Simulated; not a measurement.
# NiF6Pt, PBE +U: a self-consistent calculation at fixed positions

Program: an electronic-structure code (development build), plane waves with its own PAW datasets. The cell is strained, with displaced atoms. It was generated, and needn't be a real material.

## Input

Lengths are in Å, energies in eV and positions fractional. Keys for the starting density, mixing and convergence are left out.

```yaml
crystal:
  lattice:
    - [5.009253, -0.046147, -0.023896]
    - [-2.544591, 4.367964, 0.049808]
    - [-2.54005, 1.511806, 4.78302]
  atoms:
    - { symbol: Ni, position: [0.501588, 0.498439, 0.499487] }
    - { symbol: F, position: [0.246237, 0.119531, 0.758897] }
    - { symbol: F, position: [0.865009, 0.384653, 0.735818] }
    - { symbol: F, position: [0.619755, 0.725263, 0.777286] }
    - { symbol: F, position: [0.764334, 0.884683, 0.237587] }
    - { symbol: F, position: [0.099476, 0.591346, 0.254929] }
    - { symbol: F, position: [0.355265, 0.217436, 0.256336] }
    - { symbol: Pt, position: [0.010156, 0.010676, 0.008566] }
kpoints:
  mp_grid: { grid: [5, 4, 4], shift: [0.0, 0.0, 0.5] }
magnetization:
  spin_polarized: true
scf:
  occupations: { method: fermi_dirac }
hamiltonian:
  pseudopotentials: { kind: paw }
  xc: pbe
  hubbard:
    projectors: all-electron-ortho-atomic
    sites:
      - { species: Ni, l: d, u_eff: 1.64 }
      - { species: F, l: p, u_eff: 0.0 }
    v: [{ species: [Ni, F], l: [d, p], v: 1.07, r_cut: 2.261 }]
basis:
  ecutwfc: 420
```

## Result

- Free energy: -23207.5207 eV per cell, -2900.9401 eV per atom (its zero depends on the PAW datasets)
- Energy extrapolated to zero smearing: -23207.5203 eV per cell
- Valence electrons: 78
- k-points at the start of the run: 40
- Spin: collinear
- Total spin moment of the cell: about 2.0 μB

Electrons near each atom are the smooth valence density's integral over a sphere (radii in Å: Ni 1.38, F 0.96, Pt 1.40). The spheres may overlap, only waves up to 11 Å⁻¹ are summed, and the values aren't ionic charges. The spin moments are the program's own, from other spheres that don't overlap.

| Atom | Electrons | Spin moment, μB |
|---|---|---|
| Ni 1 | 17.56 | 1.57 |
| F 2 | 6.72 | 0.05 |
| F 3 | 6.70 | 0.04 |
| F 4 | 6.68 | 0.05 |
| F 5 | 6.77 | 0.04 |
| F 6 | 6.65 | 0.05 |
| F 7 | 6.79 | 0.04 |
| Pt 8 | 17.55 | 0.04 |

Long-wave Fourier components of the smooth valence density, as its integral over the cell times exp(-iG·r), in electrons:

| h k l | d, Å | Re | Im |
|---|---|---|---|
| 0 0 1 | 4.758 | -0.57 | -0.85 |
| 1 -1 -1 | 4.202 | -1.07 | 1.35 |
| 0 1 0 | 4.136 | -2.25 | -1.81 |
| 1 0 0 | 4.122 | -0.40 | -0.33 |
| 0 1 1 | 3.739 | 31.3 | -1.39 |
| 1 -1 0 | 3.702 | 32.0 | -1.72 |
| 1 0 -1 | 3.685 | 30.4 | 2.35 |
| 1 -1 -2 | 2.788 | 18.3 | 0.17 |
| 1 0 1 | 2.748 | 17.4 | -2.26 |
| 0 1 -1 | 2.735 | 20.2 | 2.74 |
| 1 -2 -1 | 2.527 | 9.45 | 2.21 |
| 2 -1 -1 | 2.504 | 6.70 | -0.76 |
| 1 1 0 | 2.487 | 6.02 | -3.06 |
| 0 1 2 | 2.405 | -4.50 | -0.76 |

This state isn't known to be the ground state.
